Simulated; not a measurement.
# Y3S3I3, PBE: a self-consistent calculation at fixed positions

Program: an electronic-structure code (development build), plane waves with its own PAW datasets. The cell is a known structure type with other elements put in, then strained and with its atoms displaced. It was generated, and needn't be a real material.

## Input

Lengths are in Å, energies in eV and positions fractional. Keys for the starting density, mixing and convergence are left out.

```yaml
crystal:
  lattice:
    - [5.342706, 9.093157, 0.019228]
    - [-5.455472, 9.158262, -0.115418]
    - [0.052406, -0.021615, 4.146158]
  atoms:
    - { symbol: "Y", position: [0.840717, 0.350428, 0.460168] }
    - { symbol: "Y", position: [0.380049, 0.813533, 0.512604] }
    - { symbol: "Y", position: [0.829422, 0.79817, 0.490736] }
    - { symbol: S, position: [0.193401, 0.182176, 0.486479] }
    - { symbol: S, position: [0.17906, 0.629935, 0.515095] }
    - { symbol: S, position: [0.629945, 0.189748, 0.483728] }
    - { symbol: I, position: [0.505497, 0.97592, 0.034056] }
    - { symbol: I, position: [0.976159, 0.517714, 0.021733] }
    - { symbol: I, position: [0.490454, 0.524227, 0.003303] }
kpoints:
  mp_grid: { grid: [2, 2, 4], shift: [0.5, 0.5, 0.0] }
magnetization:
  spin_polarized: false
scf:
  occupations: { method: fermi_dirac }
  lower_state_search: "off"
hamiltonian:
  pseudopotentials: { kind: paw }
  xc: pbe
basis:
  ecutwfc: 420
```

## Result

- Free energy: -36792.1762 eV per cell, -4088.0196 eV per atom (its zero depends on the PAW datasets)
- Energy extrapolated to zero smearing: -36792.0687 eV per cell
- Valence electrons: 102
- k-points at the start of the run: 8
- Spin: not polarised

Electrons near each atom are the smooth valence density's integral over a sphere (radii in Å: Y 1.40, S 1.32, I 1.40). The spheres may overlap, only waves up to 11 Å⁻¹ are summed, and the values aren't ionic charges.

| Atom | Electrons |
|---|---|
| Y 1 | 8.55 |
| Y 2 | 8.56 |
| Y 3 | 8.57 |
| S 4 | 4.96 |
| S 5 | 4.96 |
| S 6 | 4.92 |
| I 7 | 14.97 |
| I 8 | 14.99 |
| I 9 | 14.96 |

Long-wave Fourier components of the smooth valence density, as its integral over the cell times exp(-iG·r), in electrons:

| h k l | d, Å | Re | Im |
|---|---|---|---|
| 0 1 0 | 9.341 | -14.4 | 10.7 |
| 1 0 0 | 9.243 | -12.8 | 5.73 |
| 1 1 0 | 9.125 | -15.3 | -8.67 |
| 1 -1 0 | 5.397 | -25.5 | 2.53 |
| 1 2 0 | 5.327 | -24.2 | -3.63 |
| 2 1 0 | 5.273 | -24.9 | -0.25 |
| 0 2 0 | 4.670 | 18.5 | 2.78 |
| 2 0 0 | 4.621 | 26.3 | 14.2 |
| 2 2 0 | 4.562 | 21.8 | -4.66 |
| 0 0 1 | 4.145 | 5.26 | -6.61 |
| 0 1 -1 | 3.827 | -11.7 | 2.18 |
| 1 0 1 | 3.805 | -11.5 | -0.77 |
| 1 1 -1 | 3.789 | -10.6 | -3.97 |
| 1 0 -1 | 3.759 | -16.7 | -0.87 |

This state isn't known to be the ground state.
